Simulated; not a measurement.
# Sr2ZnN2, r2SCAN: a self-consistent calculation at fixed positions

Program: an electronic-structure code (development build), plane waves with its own PAW datasets. The cell is a slab in vacuum. It was generated, and needn't be a real material.

## Input

Lengths are in Å, energies in eV and positions fractional. Keys for the starting density, mixing and convergence are left out.

```yaml
crystal:
  lattice:
    - [3.789429, 0.0, 0.0]
    - [-2.021124, -7.00468, 0.0]
    - [0.0, 0.0, 20.35226733]
  atoms:
    - { symbol: Sr, position: [0.678191, 0.347815, 0.46016843] }
    - { symbol: Sr, position: [0.394909, 0.782703, 0.51297874] }
    - { symbol: Zn, position: [0.087099, 0.146205, 0.58235612] }
    - { symbol: "N", position: [0.852569, 0.730004, 0.41764389] }
    - { symbol: "N", position: [0.209988, 0.404301, 0.54970375] }
kpoints:
  mp_grid: { grid: [5, 3, 1], shift: [0.0, 0.5, 0.0] }
magnetization:
  spin_polarized: false
scf:
  occupations: { method: fermi_dirac, width: 0.0749 }
  lower_state_search: "off"
hamiltonian:
  pseudopotentials: { kind: paw }
  xc: r2scan
efield:
  axis: 3
  dipole_correction: true
basis:
  ecutwfc: 500
```

## Result

- Free energy: -11201.4606 eV per cell, -2240.2921 eV per atom (its zero depends on the PAW datasets)
- Energy extrapolated to zero smearing: -11201.3945 eV per cell
- Valence electrons: 42
- k-points at the start of the run: 8
- Spin: not polarised

Electrons near each atom are the smooth valence density's integral over a sphere (radii in Å: Sr 1.40, Zn 1.40, N 1.02). The spheres may overlap, only waves up to 11 Å⁻¹ are summed, and the values aren't ionic charges.

| Atom | Electrons |
|---|---|
| Sr 1 | 8.02 |
| Sr 2 | 8.00 |
| Zn 3 | 11.21 |
| N 4 | 4.35 |
| N 5 | 4.60 |

Long-wave Fourier components of the smooth valence density, as its integral over the cell times exp(-iG·r), in electrons:

| h k l | d, Å | Re | Im |
|---|---|---|---|
| 0 0 1 | 20.352 | -38.6 | 3.32 |
| 0 0 2 | 10.176 | 29.3 | -5.72 |
| 0 1 0 | 7.005 | -1.08 | -5.13 |
| 0 0 3 | 6.784 | -17.1 | 6.61 |
| 0 1 1 | 6.623 | 6.96 | 7.95 |
| 0 1 -1 | 6.623 | -3.98 | 0.81 |
| 0 1 2 | 5.770 | -11.5 | -8.35 |
| 0 1 -2 | 5.770 | 6.46 | 3.79 |
| 0 0 4 | 5.088 | 5.09 | -5.85 |
| 0 1 3 | 4.873 | 13.1 | 6.18 |
| 0 1 -3 | 4.873 | -5.67 | -7.49 |
| 0 1 4 | 4.117 | -11.0 | -2.07 |
| 0 1 -4 | 4.117 | 2.15 | 9.58 |
| 0 0 5 | 4.071 | 3.92 | 3.77 |

This state isn't known to be the ground state.
